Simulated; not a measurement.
# La2Ru4, a composed functional: a self-consistent calculation at fixed positions

Program: an electronic-structure code (development build), plane waves with its own PAW datasets. The cell is a known structure type with other elements put in, at an estimated volume. It was generated, and needn't be a real material.

## Input

Lengths are in Å, energies in eV and positions fractional. Keys for the starting density, mixing and convergence are left out.

```yaml
crystal:
  lattice:
    - [0.0, 3.88003, 3.88003]
    - [3.88003, 0.0, 3.88003]
    - [3.88003, 3.88003, 0.0]
  atoms:
    - { symbol: La, position: [0.0, 0.0, 0.0] }
    - { symbol: La, position: [0.25, 0.25, 0.25] }
    - { symbol: Ru, position: [0.625, 0.625, 0.625] }
    - { symbol: Ru, position: [0.125, 0.625, 0.625] }
    - { symbol: Ru, position: [0.625, 0.625, 0.125] }
    - { symbol: Ru, position: [0.625, 0.125, 0.625] }
kpoints:
  mp_grid: { grid: [2, 2, 2], shift: [0, 0, 0] }
magnetization:
  spin_polarized: false
scf:
  occupations: { method: gaussian, width: 0.0973 }
hamiltonian:
  pseudopotentials: { kind: paw }
  xc:
    exchange: pbe
    correlation: pbe
    exx: { coeff: 0.28, omega: 0.112 }
basis:
  ecutwfc: 420
```

## Result

The hybrid ran on the mesh above. Its free energy and density were then corrected to a 4×4×4 mesh, by adding the change that a PBE run showed between the two meshes.

- Free energy: -36032.8339 eV per cell, -6005.4723 eV per atom (its zero depends on the PAW datasets)
- Valence electrons: 86
- k-points at the start of the run: 3
- Spin: not polarised

Electrons near each atom are the smooth valence density's integral over a sphere (radii in Å: La 1.40, Ru 1.40). The spheres may overlap, only waves up to 11 Å⁻¹ are summed, and the values aren't ionic charges.

| Atom | Electrons |
|---|---|
| La 1 | 8.30 |
| La 2 | 8.30 |
| Ru 3 | 15.15 |
| Ru 4 | 15.15 |
| Ru 5 | 15.15 |
| Ru 6 | 15.15 |

Long-wave Fourier components of the smooth valence density, as its integral over the cell times exp(-iG·r), in electrons:

| h k l | d, Å | Re | Im |
|---|---|---|---|
| 0 0 1 | 4.480 | -11.2 | 11.2 |
| 0 1 0 | 4.480 | -11.2 | 11.2 |
| 1 0 0 | 4.480 | -11.2 | 11.2 |
| 1 1 1 | 4.480 | -11.2 | -11.2 |
| 1 2 1 | 2.744 | 6.59 | 0.00 |
| 2 1 1 | 2.744 | 6.59 | 0.00 |
| 0 1 -1 | 2.744 | 6.59 | 0.00 |
| 1 0 -1 | 2.744 | 6.59 | 0.00 |
| 1 1 2 | 2.744 | 6.59 | 0.00 |
| 1 -1 0 | 2.744 | 6.59 | 0.00 |
| 0 1 2 | 2.340 | 12.6 | 12.6 |
| 0 2 1 | 2.340 | 12.6 | 12.6 |
| 1 0 2 | 2.340 | 12.6 | 12.6 |
| 1 1 -1 | 2.340 | 12.6 | -12.6 |

This state isn't known to be the ground state.
